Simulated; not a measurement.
# RbAl2F8, LDA: a self-consistent calculation at fixed positions

Program: an electronic-structure code (development build), plane waves with its own PAW datasets. The cell is a crystal's, with a point defect. It was generated, and needn't be a real material.

## Input

Lengths are in Å, energies in eV and positions fractional. Keys for the starting density, mixing and convergence are left out.

```yaml
crystal:
  lattice:
    - [5.191638, 0.007546, -0.016948]
    - [0.007546, 5.150444, 0.009765]
    - [-0.020782, 0.011974, 6.318385]
  atoms:
    - { symbol: Rb, position: [0.00027, 0.494604, 0.493509] }
    - { symbol: Al, position: [0.99949, 0.999878, 0.000296] }
    - { symbol: Al, position: [0.494938, 0.498639, 0.003854] }
    - { symbol: F, position: [0.282282, 0.217412, 0.999011] }
    - { symbol: F, position: [0.779911, 0.286346, 0.005721] }
    - { symbol: F, position: [0.708653, 0.775163, 0.993762] }
    - { symbol: F, position: [0.208471, 0.715988, 0.000358] }
    - { symbol: F, position: [0.99027, 0.998169, 0.277565] }
    - { symbol: F, position: [0.505885, 0.501818, 0.726363] }
    - { symbol: F, position: [0.996801, 0.00151, 0.719518] }
    - { symbol: F, position: [0.51041, 0.498371, 0.281318] }
kpoints:
  mp_grid: { grid: [4, 4, 3], shift: [0.5, 0.5, 0.0] }
magnetization:
  spin_polarized: false
scf:
  occupations: { method: fermi_dirac, width: 0.0128 }
  lower_state_search: "off"
hamiltonian:
  pseudopotentials: { kind: paw }
  xc: lda
basis:
  ecutwfc: 420
```

## Result

- Free energy: -10557.8985 eV per cell, -959.8090 eV per atom (its zero depends on the PAW datasets)
- Energy extrapolated to zero smearing: -10557.8929 eV per cell
- Valence electrons: 71
- k-points at the start of the run: 24
- Spin: not polarised

Electrons near each atom are the smooth valence density's integral over a sphere (radii in Å: Rb 1.40, Al 1.40, F 0.96). The spheres may overlap, only waves up to 11 Å⁻¹ are summed, and the values aren't ionic charges.

| Atom | Electrons |
|---|---|
| Rb 1 | 7.43 |
| Al 2 | 4.45 |
| Al 3 | 4.76 |
| F 4 | 6.75 |
| F 5 | 6.74 |
| F 6 | 6.73 |
| F 7 | 6.76 |
| F 8 | 6.67 |
| F 9 | 6.66 |
| F 10 | 6.66 |
| F 11 | 6.67 |

Long-wave Fourier components of the smooth valence density, as its integral over the cell times exp(-iG·r), in electrons:

| h k l | d, Å | Re | Im |
|---|---|---|---|
| 0 0 1 | 6.318 | 18.3 | -0.26 |
| 1 0 0 | 5.191 | 6.48 | 1.17 |
| 0 1 0 | 5.150 | -7.05 | -0.14 |
| 1 0 -1 | 4.024 | -6.24 | 0.18 |
| 0 1 1 | 4.000 | 4.55 | 0.53 |
| 1 0 1 | 3.998 | -5.35 | -0.60 |
| 0 1 -1 | 3.985 | 5.36 | -0.03 |
| 1 1 0 | 3.662 | 19.1 | -0.56 |
| 1 -1 0 | 3.651 | 19.2 | -0.40 |
| 1 -1 -1 | 3.171 | 0.78 | -1.23 |
| 1 1 -1 | 3.171 | 0.17 | 0.13 |
| 1 1 1 | 3.166 | 0.66 | -0.36 |
| 0 0 2 | 3.159 | 6.68 | 0.74 |
| 1 -1 1 | 3.151 | 0.26 | 0.07 |

This state isn't known to be the ground state.
